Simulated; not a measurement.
# Au3In3La3, LDA: a self-consistent calculation at fixed positions

Program: an electronic-structure code (development build), plane waves with its own PAW datasets. The cell is a slab in vacuum. It was generated, and needn't be a real material.

## Input

Lengths are in Å, energies in eV and positions fractional. Keys for the starting density, mixing and convergence are left out.

```yaml
crystal:
  lattice:
    - [4.433798, 0.0, 0.0]
    - [-0.120437, -7.98385, 0.0]
    - [0.0, 0.0, 22.82993103]
  atoms:
    - { symbol: Au, position: [0.52762, 0.744288, 0.49739984] }
    - { symbol: In, position: [0.977313, 0.666026, 0.58518913] }
    - { symbol: In, position: [0.044407, 0.64138, 0.41800549] }
    - { symbol: In, position: [0.99296, 0.975637, 0.51085672] }
    - { symbol: Au, position: [0.011172, 0.243319, 0.60083994] }
    - { symbol: Au, position: [0.992324, 0.281043, 0.4095109] }
    - { symbol: La, position: [0.563094, 0.967267, 0.37231825] }
    - { symbol: La, position: [0.519483, 0.97259, 0.62768175] }
    - { symbol: La, position: [0.483324, 0.325413, 0.50500382] }
kpoints:
  mp_grid: { grid: [4, 3, 1], shift: [0.5, 0.0, 0.0] }
magnetization:
  spin_polarized: false
scf:
  occupations: { method: fermi_dirac }
  lower_state_search: "off"
hamiltonian:
  pseudopotentials: { kind: paw }
  xc: lda
efield:
  axis: 3
  dipole_correction: true
  amplitude: 0.12
basis:
  ecutwfc: 420
```

## Result

- Free energy: -73194.8120 eV per cell, -8132.7569 eV per atom (its zero depends on the PAW datasets)
- Energy extrapolated to zero smearing: -73194.6390 eV per cell
- Valence electrons: 129
- k-points at the start of the run: 6
- Spin: not polarised

Electrons near each atom are the smooth valence density's integral over a sphere (radii in Å: Au 1.40, In 1.40, La 1.40). The spheres may overlap, only waves up to 11 Å⁻¹ are summed, and the values aren't ionic charges.

| Atom | Electrons |
|---|---|
| Au 1 | 17.83 |
| In 2 | 11.40 |
| In 3 | 11.40 |
| In 4 | 11.49 |
| Au 5 | 17.79 |
| Au 6 | 17.77 |
| La 7 | 8.09 |
| La 8 | 8.15 |
| La 9 | 8.12 |

Long-wave Fourier components of the smooth valence density, as its integral over the cell times exp(-iG·r), in electrons:

| h k l | d, Å | Re | Im |
|---|---|---|---|
| 0 0 1 | 22.830 | -111 | 2.10 |
| 0 0 2 | 11.415 | 65.8 | -2.82 |
| 0 1 0 | 7.984 | 8.52 | -0.87 |
| 0 0 3 | 7.610 | -16.5 | 1.60 |
| 0 1 1 | 7.536 | -4.25 | 1.94 |
| 0 1 -1 | 7.536 | -6.37 | -5.28 |
| 0 1 2 | 6.542 | -2.25 | 2.11 |
| 0 1 -2 | 6.542 | -0.05 | 14.5 |
| 0 0 4 | 5.707 | -16.6 | 0.77 |
| 0 1 3 | 5.508 | 4.23 | -9.20 |
| 0 1 -3 | 5.508 | 4.47 | -23.4 |
| 0 1 4 | 4.643 | 1.49 | 15.9 |
| 0 1 -4 | 4.643 | -2.23 | 28.6 |
| 0 0 5 | 4.566 | 25.1 | -2.69 |

This state isn't known to be the ground state.
